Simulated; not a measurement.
# Ca4Bi2, r2SCAN: a self-consistent calculation at fixed positions

Program: an electronic-structure code (development build), plane waves with its own PAW datasets. The cell is strained, with displaced atoms. It was generated, and needn't be a real material.

## Input

Lengths are in Å, energies in eV and positions fractional. Keys for the starting density, mixing and convergence are left out.

```yaml
crystal:
  lattice:
    - [-0.004961, 4.683781, 0.036787]
    - [4.643043, -0.004961, -0.001103]
    - [2.320974, 2.274954, -8.128065]
  atoms:
    - { symbol: Ca, position: [0.576902, 0.049254, 0.974834] }
    - { symbol: Ca, position: [0.951669, 0.543545, 0.982859] }
    - { symbol: Ca, position: [0.372989, 0.345853, 0.29469] }
    - { symbol: Ca, position: [0.669176, 0.69901, 0.648248] }
    - { symbol: Bi, position: [0.120407, 0.154647, 0.712441] }
    - { symbol: Bi, position: [0.807765, 0.837435, 0.305528] }
kpoints:
  mp_grid: { grid: [4, 4, 3], shift: [0.0, 0.0, 0.0] }
magnetization:
  spin_polarized: false
scf:
  occupations: { method: fermi_dirac }
  lower_state_search: "off"
hamiltonian:
  pseudopotentials: { kind: paw }
  xc: r2scan
basis:
  ecutwfc: 500
```

## Result

- Free energy: -32112.4860 eV per cell, -5352.0810 eV per atom (its zero depends on the PAW datasets)
- Energy extrapolated to zero smearing: -32112.4738 eV per cell
- Valence electrons: 70
- k-points at the start of the run: 26
- Spin: not polarised

Electrons near each atom are the smooth valence density's integral over a sphere (radii in Å: Ca 1.40, Bi 1.40). The spheres may overlap, only waves up to 11 Å⁻¹ are summed, and the values aren't ionic charges.

| Atom | Electrons |
|---|---|
| Ca 1 | 8.58 |
| Ca 2 | 8.54 |
| Ca 3 | 8.43 |
| Ca 4 | 8.47 |
| Bi 5 | 13.12 |
| Bi 6 | 13.11 |

Long-wave Fourier components of the smooth valence density, as its integral over the cell times exp(-iG·r), in electrons:

| h k l | d, Å | Re | Im |
|---|---|---|---|
| 0 0 1 | 8.145 | 2.15 | 1.41 |
| 1 0 0 | 4.520 | 3.80 | 9.57 |
| 1 0 1 | 4.482 | 7.01 | 7.32 |
| 0 1 1 | 4.466 | 5.49 | -0.67 |
| 0 1 0 | 4.465 | 5.46 | 1.02 |
| 0 0 2 | 4.073 | -11.7 | 2.73 |
| 1 0 -1 | 3.575 | -4.48 | -3.87 |
| 0 1 2 | 3.530 | -5.14 | 4.62 |
| 0 1 -1 | 3.528 | -6.32 | -5.89 |
| 1 0 2 | 3.519 | -5.74 | 5.00 |
| 1 -1 0 | 3.301 | 18.2 | 1.44 |
| 1 1 1 | 3.294 | 18.4 | 4.98 |
| 1 -1 -1 | 3.071 | -17.7 | -1.29 |
| 1 1 0 | 3.065 | -20.7 | 3.66 |

This state isn't known to be the ground state.
